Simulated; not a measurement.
# YbGe2Al2, r2SCAN: a self-consistent calculation at fixed positions

Program: an electronic-structure code (development build), plane waves with its own PAW datasets. The cell is strained, with displaced atoms. It was generated, and needn't be a real material.

## Input

Lengths are in Å, energies in eV and positions fractional. Keys for the starting density, mixing and convergence are left out.

```yaml
crystal:
  lattice:
    - [2.104937, 3.626579, 0.009319]
    - [-2.158703, 3.65762, 0.089677]
    - [-0.135665, 0.096492, 6.969798]
  atoms:
    - { symbol: Yb, position: [0.074447, 0.05577, 0.969611] }
    - { symbol: Ge, position: [0.349081, 0.288074, 0.74031] }
    - { symbol: Ge, position: [0.627166, 0.636921, 0.275812] }
    - { symbol: Al, position: [0.3895, 0.314623, 0.391648] }
    - { symbol: Al, position: [0.704253, 0.609033, 0.624857] }
kpoints:
  mp_grid: { grid: [5, 5, 3], shift: [0.5, 0.0, 0.0] }
magnetization:
  spin_polarized: false
scf:
  occupations: { method: fermi_dirac, width: 0.0422 }
  lower_state_search: standard
hamiltonian:
  pseudopotentials: { kind: paw }
  xc: r2scan
basis:
  ecutwfc: 500
```

## Result

- Free energy: -23492.9208 eV per cell, -4698.5842 eV per atom (its zero depends on the PAW datasets)
- Energy extrapolated to zero smearing: -23492.9150 eV per cell
- Valence electrons: 58
- k-points at the start of the run: 38
- Spin: not polarised

Electrons near each atom are the smooth valence density's integral over a sphere (radii in Å: Yb 1.40, Ge 1.40, Al 1.40). The spheres may overlap, only waves up to 11 Å⁻¹ are summed, and the values aren't ionic charges.

| Atom | Electrons |
|---|---|
| Yb 1 | 22.13 |
| Ge 2 | 13.44 |
| Ge 3 | 13.30 |
| Al 4 | 2.26 |
| Al 5 | 2.21 |

Long-wave Fourier components of the smooth valence density, as its integral over the cell times exp(-iG·r), in electrons:

| h k l | d, Å | Re | Im |
|---|---|---|---|
| 0 0 1 | 6.964 | 15.4 | 4.46 |
| 0 1 0 | 3.700 | 6.36 | -8.93 |
| 1 0 0 | 3.655 | 1.36 | -8.99 |
| 1 1 0 | 3.641 | 3.79 | -15.9 |
| 0 0 2 | 3.482 | -3.87 | 8.80 |
| 0 1 1 | 3.333 | 36.2 | 0.77 |
| 1 1 1 | 3.263 | -2.20 | -14.9 |
| 1 0 -1 | 3.262 | 0.84 | -12.6 |
| 1 0 1 | 3.212 | 33.2 | -4.21 |
| 0 1 -1 | 3.206 | -0.42 | -13.3 |
| 1 1 -1 | 3.191 | 26.6 | -7.50 |
| 0 1 2 | 2.597 | 19.7 | 1.17 |
| 1 1 2 | 2.551 | 23.2 | -4.05 |
| 1 0 -2 | 2.546 | 23.2 | -8.57 |

This state isn't known to be the ground state.
